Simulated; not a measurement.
# Ge12Co4, r2SCAN: a self-consistent calculation at fixed positions

Program: an electronic-structure code (development build), plane waves with its own PAW datasets. The cell is a known structure type with other elements put in, then strained and with its atoms displaced. It was generated, and needn't be a real material.

## Input

Lengths are in Å, energies in eV and positions fractional. Keys for the starting density, mixing and convergence are left out.

```yaml
crystal:
  lattice:
    - [6.072361, 0.055495, -0.009884]
    - [0.055495, 6.099822, 0.079861]
    - [-0.010203, 0.08244, 6.19848]
  atoms:
    - { symbol: Ge, position: [0.124276, 0.149224, 0.253903] }
    - { symbol: Ge, position: [0.339783, 0.646165, 0.729084] }
    - { symbol: Ge, position: [0.822283, 0.832302, 0.263019] }
    - { symbol: Ge, position: [0.66099, 0.362098, 0.763811] }
    - { symbol: Ge, position: [0.677968, 0.344432, 0.222396] }
    - { symbol: Ge, position: [0.839576, 0.855957, 0.750941] }
    - { symbol: Ge, position: [0.351815, 0.681648, 0.267986] }
    - { symbol: Ge, position: [0.160251, 0.142221, 0.731844] }
    - { symbol: Co, position: [0.36638, 0.331204, 0.003164] }
    - { symbol: Co, position: [0.143943, 0.846047, 0.467809] }
    - { symbol: Co, position: [0.651122, 0.671874, 0.999695] }
    - { symbol: Co, position: [0.846578, 0.166405, 0.520314] }
    - { symbol: Ge, position: [0.00214, 0.506065, 0.984977] }
    - { symbol: Ge, position: [0.976426, 0.481475, 0.522259] }
    - { symbol: Ge, position: [0.513161, 0.978575, 0.501427] }
    - { symbol: Ge, position: [0.472458, 0.00772, 0.988569] }
kpoints:
  mp_grid: { grid: [3, 3, 3], shift: [0.5, 0.5, 0.5] }
magnetization:
  spin_polarized: false
scf:
  occupations: { method: fermi_dirac }
  lower_state_search: "off"
hamiltonian:
  pseudopotentials: { kind: paw }
  xc: r2scan
basis:
  ecutwfc: 500
```

## Result

- Free energy: -72151.6577 eV per cell, -4509.4786 eV per atom (its zero depends on the PAW datasets)
- Energy extrapolated to zero smearing: -72151.4947 eV per cell
- Valence electrons: 236
- k-points at the start of the run: 14
- Spin: not polarised

Electrons near each atom are the smooth valence density's integral over a sphere (radii in Å: Ge 1.40, Co 1.39). The spheres may overlap, only waves up to 11 Å⁻¹ are summed, and the values aren't ionic charges.

| Atom | Electrons |
|---|---|
| Ge 1 | 13.18 |
| Ge 2 | 13.14 |
| Ge 3 | 13.30 |
| Ge 4 | 13.34 |
| Ge 5 | 13.15 |
| Ge 6 | 13.28 |
| Ge 7 | 13.36 |
| Ge 8 | 13.24 |
| Co 9 | 17.51 |
| Co 10 | 17.75 |
| Co 11 | 17.61 |
| Co 12 | 17.78 |
| Ge 13 | 13.17 |
| Ge 14 | 13.43 |
| Ge 15 | 13.32 |
| Ge 16 | 13.45 |

Long-wave Fourier components of the smooth valence density, as its integral over the cell times exp(-iG·r), in electrons:

| h k l | d, Å | Re | Im |
|---|---|---|---|
| 0 0 1 | 6.197 | -2.03 | 2.61 |
| 0 1 0 | 6.098 | 2.94 | 1.88 |
| 1 0 0 | 6.072 | 0.59 | 5.88 |
| 0 1 1 | 4.405 | -26.1 | -7.56 |
| 1 0 -1 | 4.345 | -35.0 | 1.21 |
| 1 1 0 | 4.342 | 2.25 | -10.5 |
| 1 0 1 | 4.329 | -37.2 | 0.88 |
| 0 1 -1 | 4.290 | -36.2 | 0.10 |
| 1 -1 0 | 4.263 | -0.18 | -0.42 |
| 1 1 1 | 3.584 | -40.6 | 0.57 |
| 1 -1 -1 | 3.547 | 35.6 | -9.96 |
| 1 1 -1 | 3.529 | -32.9 | 7.29 |
| 1 -1 1 | 3.478 | 32.8 | -9.94 |
| 0 0 2 | 3.098 | 11.9 | -0.30 |

This state isn't known to be the ground state.
